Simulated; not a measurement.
# SCr, PBE: a self-consistent calculation at fixed positions

Program: an electronic-structure code (development build), plane waves with its own PAW datasets. The cell is a known structure type with other elements put in, at an estimated volume. It was generated, and needn't be a real material.

## Input

Lengths are in Å, energies in eV and positions fractional. Keys for the starting density, mixing and convergence are left out.

```yaml
crystal:
  lattice:
    - [0.0, 2.497607, 2.497607]
    - [2.497607, 0.0, 2.497607]
    - [2.497607, 2.497607, 0.0]
  atoms:
    - { symbol: S, position: [0.0, 0.0, 0.0] }
    - { symbol: Cr, position: [0.5, 0.5, 0.5] }
kpoints:
  mp_grid: { grid: [6, 6, 6], shift: [0.0, 0.0, 0.0] }
magnetization:
  spin_polarized: false
scf:
  occupations: { method: fermi_dirac }
  lower_state_search: "off"
hamiltonian:
  pseudopotentials: { kind: paw }
  xc: pbe
basis:
  ecutwfc: 420
```

## Result

- Free energy: -4279.4711 eV per cell, -2139.7356 eV per atom (its zero depends on the PAW datasets)
- Energy extrapolated to zero smearing: -4279.3779 eV per cell
- Valence electrons: 20
- k-points at the start of the run: 16
- Spin: not polarised

Electrons near each atom are the smooth valence density's integral over a sphere (radii in Å: S 1.32, Cr 1.40). The spheres may overlap, only waves up to 11 Å⁻¹ are summed, and the values aren't ionic charges.

| Atom | Electrons |
|---|---|
| S 1 | 5.49 |
| Cr 2 | 13.23 |

Long-wave Fourier components of the smooth valence density, as the integral over the cell of the density times exp(-iG·r), in electrons:

| h k l | d, Å | Re | Im |
|---|---|---|---|
| 0 0 1 | 2.884 | -6.69 | 0.00 |
| 0 1 0 | 2.884 | -6.69 | 0.00 |
| 1 0 0 | 2.884 | -6.69 | 0.00 |
| 1 1 1 | 2.884 | -6.69 | 0.00 |
| 0 1 1 | 2.498 | 9.91 | 0.00 |
| 1 0 1 | 2.498 | 9.91 | 0.00 |
| 1 1 0 | 2.498 | 9.91 | 0.00 |
| 0 1 -1 | 1.766 | 6.11 | 0.00 |
| 1 0 -1 | 1.766 | 6.11 | 0.00 |
| 1 1 2 | 1.766 | 6.11 | 0.00 |
| 1 2 1 | 1.766 | 6.11 | 0.00 |
| 1 -1 0 | 1.766 | 6.11 | 0.00 |
| 2 1 1 | 1.766 | 6.11 | 0.00 |
| 0 1 2 | 1.506 | -4.58 | 0.00 |

This state isn't known to be the ground state. Spin polarisation was switched off, and a magnetic state may lie much lower.
